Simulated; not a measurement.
# Ba2Ti2O6, PBE +U: a self-consistent calculation at fixed positions

Program: an electronic-structure code (development build), plane waves with its own PAW datasets. The cell matches entry 9014273 of the Crystallography Open Database, at 1.042 times its volume per atom.

## Input

Lengths are in Å, energies in eV and positions fractional. Keys for the starting density, mixing and convergence are left out.

```yaml
crystal:
  lattice:
    - [4.04081999, 0.0, 4.08137011]
    - [0.0, 4.04081999, 0.0]
    - [4.04081999, 0.0, -4.08137011]
  atoms:
    - { symbol: Ba, position: [0.0, 0.0, 0.0] }
    - { symbol: Ba, position: [0.5, 0.0, 0.5] }
    - { symbol: Ti, position: [0.3825, 0.5, 0.1175] }
    - { symbol: Ti, position: [0.8825, 0.5, 0.6175] }
    - { symbol: O, position: [0.2385, 0.5, 0.2615] }
    - { symbol: O, position: [0.7385, 0.5, 0.7615] }
    - { symbol: O, position: [0.368, 0.0, 0.132] }
    - { symbol: O, position: [0.868, 0.0, 0.632] }
    - { symbol: O, position: [0.118, 0.5, 0.882] }
    - { symbol: O, position: [0.618, 0.5, 0.382] }
kpoints:
  mp_grid: { grid: [3, 5, 3], shift: [0.5, 0.5, 0.5] }
magnetization:
  spin_polarized: false
scf:
  occupations: { method: methfessel_paxton, width: 0.0798 }
hamiltonian:
  pseudopotentials: { kind: paw }
  xc: pbe
  hubbard:
    projectors: all-electron-ortho-atomic
    sites: [{ species: Ti, l: d, u: 3.21, j: 0.94 }]
basis:
  ecutwfc: 420
```

## Result

- Free energy: -20282.7123 eV per cell, -2028.2712 eV per atom (its zero depends on the PAW datasets)
- Energy extrapolated to zero smearing: -20282.7123 eV per cell
- Valence electrons: 80
- k-points at the start of the run: 12
- Spin: not polarised

Electrons near each atom are the smooth valence density's integral over a sphere (radii in Å: Ba 1.40, Ti 1.40, O 0.95). The spheres may overlap, only waves up to 11 Å⁻¹ are summed, and the values aren't ionic charges.

| Atom | Electrons |
|---|---|
| Ba 1 | 7.91 |
| Ba 2 | 7.91 |
| Ti 3 | 15.22 |
| Ti 4 | 15.22 |
| O 5 | 7.26 |
| O 6 | 7.26 |
| O 7 | 5.86 |
| O 8 | 5.86 |
| O 9 | 5.86 |
| O 10 | 5.86 |

Eigenvalues of the Hubbard occupation matrices (for one spin):

- Ti 3 3d: 0.14 0.24 0.27 0.27 0.55
- Ti 4 3d: 0.14 0.24 0.27 0.27 0.55

Long-wave Fourier components of the smooth valence density, as its integral over the cell times exp(-iG·r), in electrons:

| h k l | d, Å | Re | Im |
|---|---|---|---|
| 1 0 -1 | 4.081 | 21.2 | -37.3 |
| 0 1 0 | 4.041 | -17.0 | 0.00 |
| 1 0 1 | 4.041 | -17.0 | 0.00 |
| 0 0 2 | 2.872 | -0.69 | -13.1 |
| 1 1 -1 | 2.872 | -0.69 | 13.1 |
| 1 -1 -1 | 2.872 | -0.69 | 13.1 |
| 2 0 0 | 2.872 | -0.69 | 13.1 |
| 1 1 1 | 2.857 | 11.5 | 0.00 |
| 1 -1 1 | 2.857 | 11.5 | 0.00 |
| 0 1 2 | 2.341 | 8.62 | -4.12 |
| 0 1 -2 | 2.341 | 8.62 | 4.12 |
| 2 1 0 | 2.341 | 8.62 | 4.12 |
| 2 -1 0 | 2.341 | 8.62 | 4.12 |
| 2 0 -2 | 2.041 | -13.8 | 1.87 |

This state isn't known to be the ground state.
